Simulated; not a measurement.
# Cu2Ba2F8, a composed functional: a self-consistent calculation at fixed positions

Program: an electronic-structure code (development build), plane waves with its own PAW datasets. The cell is a known structure type with other elements put in, then strained and with its atoms displaced. It was generated, and needn't be a real material.

## Input

Lengths are in Å, energies in eV and positions fractional. Keys for the starting density, mixing and convergence are left out.

```yaml
crystal:
  lattice:
    - [0.000837, 5.705344, -0.000431]
    - [5.709025, 0.000837, 0.001648]
    - [2.853302, 2.853516, -5.637767]
  atoms:
    - { symbol: Cu, position: [0.480406, 0.010597, 0.970066] }
    - { symbol: Cu, position: [0.994973, 0.503091, 0.004486] }
    - { symbol: Ba, position: [0.258493, 0.228004, 0.500478] }
    - { symbol: Ba, position: [0.710206, 0.734084, 0.531112] }
    - { symbol: F, position: [0.776497, 0.287521, 0.773091] }
    - { symbol: F, position: [0.329261, 0.465903, 0.731193] }
    - { symbol: F, position: [0.489068, 0.969947, 0.736311] }
    - { symbol: F, position: [0.960711, 0.777096, 0.760321] }
    - { symbol: F, position: [0.694839, 0.508369, 0.26087] }
    - { symbol: F, position: [0.218113, 0.742534, 0.24047] }
    - { symbol: F, position: [0.043646, 0.200426, 0.236431] }
    - { symbol: F, position: [0.529464, 0.042261, 0.24439] }
kpoints:
  mp_grid: { grid: [4, 4, 3], shift: [0.5, 0.0, 0.0] }
magnetization:
  spin_polarized: false
scf:
  occupations: { method: fermi_dirac, width: 0.0586 }
  lower_state_search: "off"
hamiltonian:
  pseudopotentials: { kind: paw }
  xc: { exchange: rpbe, correlation: vwn5 }
basis:
  ecutwfc: 420
```

## Result

- Free energy: -31940.3765 eV per cell, -2661.6980 eV per atom (its zero depends on the PAW datasets)
- Energy extrapolated to zero smearing: -31940.3060 eV per cell
- Valence electrons: 114
- k-points at the start of the run: 24
- Spin: not polarised

Electrons near each atom are the smooth valence density's integral over a sphere (radii in Å: Cu 1.40, Ba 1.40, F 0.96). The spheres may overlap, only waves up to 11 Å⁻¹ are summed, and the values aren't ionic charges.

| Atom | Electrons |
|---|---|
| Cu 1 | 19.38 |
| Cu 2 | 18.75 |
| Ba 3 | 7.45 |
| Ba 4 | 7.57 |
| F 5 | 6.74 |
| F 6 | 6.79 |
| F 7 | 6.86 |
| F 8 | 6.76 |
| F 9 | 6.75 |
| F 10 | 6.73 |
| F 11 | 6.73 |
| F 12 | 6.73 |

Long-wave Fourier components of the smooth valence density, as the integral over the cell of the density times exp(-iG·r), in electrons:

| h k l | d, Å | Re | Im |
|---|---|---|---|
| 0 0 1 | 5.638 | 20.9 | 3.88 |
| 0 1 0 | 5.095 | 1.28 | -1.90 |
| 0 1 1 | 5.092 | -1.77 | 0.21 |
| 1 0 1 | 5.091 | 0.93 | -5.37 |
| 1 0 0 | 5.091 | -5.06 | -0.65 |
| 1 1 1 | 4.036 | -35.8 | -4.31 |
| 1 -1 0 | 4.035 | -33.4 | -6.69 |
| 1 1 0 | 3.282 | -34.6 | -2.56 |
| 1 -1 1 | 3.282 | -39.2 | -4.39 |
| 1 1 2 | 3.281 | -38.6 | -4.09 |
| 1 -1 -1 | 3.280 | -37.6 | -2.84 |
| 0 1 -1 | 3.140 | 1.71 | -2.68 |
| 1 0 2 | 3.139 | 0.34 | -6.57 |
| 1 0 -1 | 3.139 | 5.91 | 3.88 |

This state isn't known to be the ground state.
